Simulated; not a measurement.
# Na6Al2P4, PBE: a self-consistent calculation at fixed positions

Program: an electronic-structure code (development build), plane waves with its own PAW datasets. The cell is strained, with displaced atoms. It was generated, and needn't be a real material.

## Input

Lengths are in Å, energies in eV and positions fractional. Keys for the starting density, mixing and convergence are left out.

```yaml
crystal:
  lattice:
    - [-0.083824, 0.042988, 6.280177]
    - [6.755027, -0.055169, -0.093424]
    - [3.36569, 6.492819, -3.140134]
  atoms:
    - { symbol: Na, position: [0.238448, 0.500493, 0.013167] }
    - { symbol: Na, position: [0.726391, 0.522555, 0.988208] }
    - { symbol: Al, position: [0.250861, 0.016558, 0.994516] }
    - { symbol: Al, position: [0.758521, 0.978372, 0.004158] }
    - { symbol: P, position: [0.087286, 0.098332, 0.199761] }
    - { symbol: P, position: [0.879587, 0.907704, 0.788492] }
    - { symbol: P, position: [0.385785, 0.303188, 0.813095] }
    - { symbol: P, position: [0.608347, 0.678676, 0.211908] }
    - { symbol: Na, position: [0.296149, 0.005257, 0.604902] }
    - { symbol: Na, position: [0.694832, 0.012606, 0.391252] }
    - { symbol: Na, position: [0.180554, 0.620599, 0.375529] }
    - { symbol: Na, position: [0.806541, 0.378499, 0.608936] }
kpoints:
  mp_grid: { grid: [3, 3, 3], shift: [0.0, 0.5, 0.5] }
magnetization:
  spin_polarized: false
scf:
  occupations: { method: fermi_dirac }
  lower_state_search: "off"
hamiltonian:
  pseudopotentials: { kind: paw }
  xc: pbe
basis:
  ecutwfc: 420
```

## Result

- Free energy: -13022.0291 eV per cell, -1085.1691 eV per atom (its zero depends on the PAW datasets)
- Energy extrapolated to zero smearing: -13022.0290 eV per cell
- Valence electrons: 80
- k-points at the start of the run: 14
- Spin: not polarised

Electrons near each atom are the smooth valence density's integral over a sphere (radii in Å: Na 1.40, Al 1.40, P 1.39). The spheres may overlap, only waves up to 11 Å⁻¹ are summed, and the values aren't ionic charges.

| Atom | Electrons |
|---|---|
| Na 1 | 8.35 |
| Na 2 | 8.37 |
| Al 3 | 2.17 |
| Al 4 | 2.18 |
| P 5 | 4.52 |
| P 6 | 4.55 |
| P 7 | 4.52 |
| P 8 | 4.47 |
| Na 9 | 8.26 |
| Na 10 | 8.26 |
| Na 11 | 8.24 |
| Na 12 | 8.29 |

Long-wave Fourier components of the smooth valence density, as the integral over the cell of the density times exp(-iG·r), in electrons:

| h k l | d, Å | Re | Im |
|---|---|---|---|
| 0 0 1 | 6.541 | 0.57 | -0.93 |
| 0 1 0 | 6.040 | -4.13 | -0.02 |
| 0 1 1 | 5.961 | -5.33 | 2.51 |
| 1 0 0 | 5.690 | 0.84 | 0.60 |
| 1 0 -1 | 5.630 | -0.01 | -0.30 |
| 1 -1 -1 | 4.661 | 3.30 | -0.20 |
| 1 1 0 | 4.537 | 0.30 | 0.37 |
| 1 -1 0 | 3.834 | -5.42 | -0.15 |
| 1 -1 -2 | 3.758 | 5.88 | -0.55 |
| 1 1 -1 | 3.730 | -9.89 | 1.23 |
| 1 1 1 | 3.726 | 7.46 | -0.26 |
| 0 1 -1 | 3.690 | -23.7 | 0.70 |
| 0 1 2 | 3.636 | -20.7 | -0.70 |
| 1 0 1 | 3.604 | -2.45 | -1.22 |

This state isn't known to be the ground state.
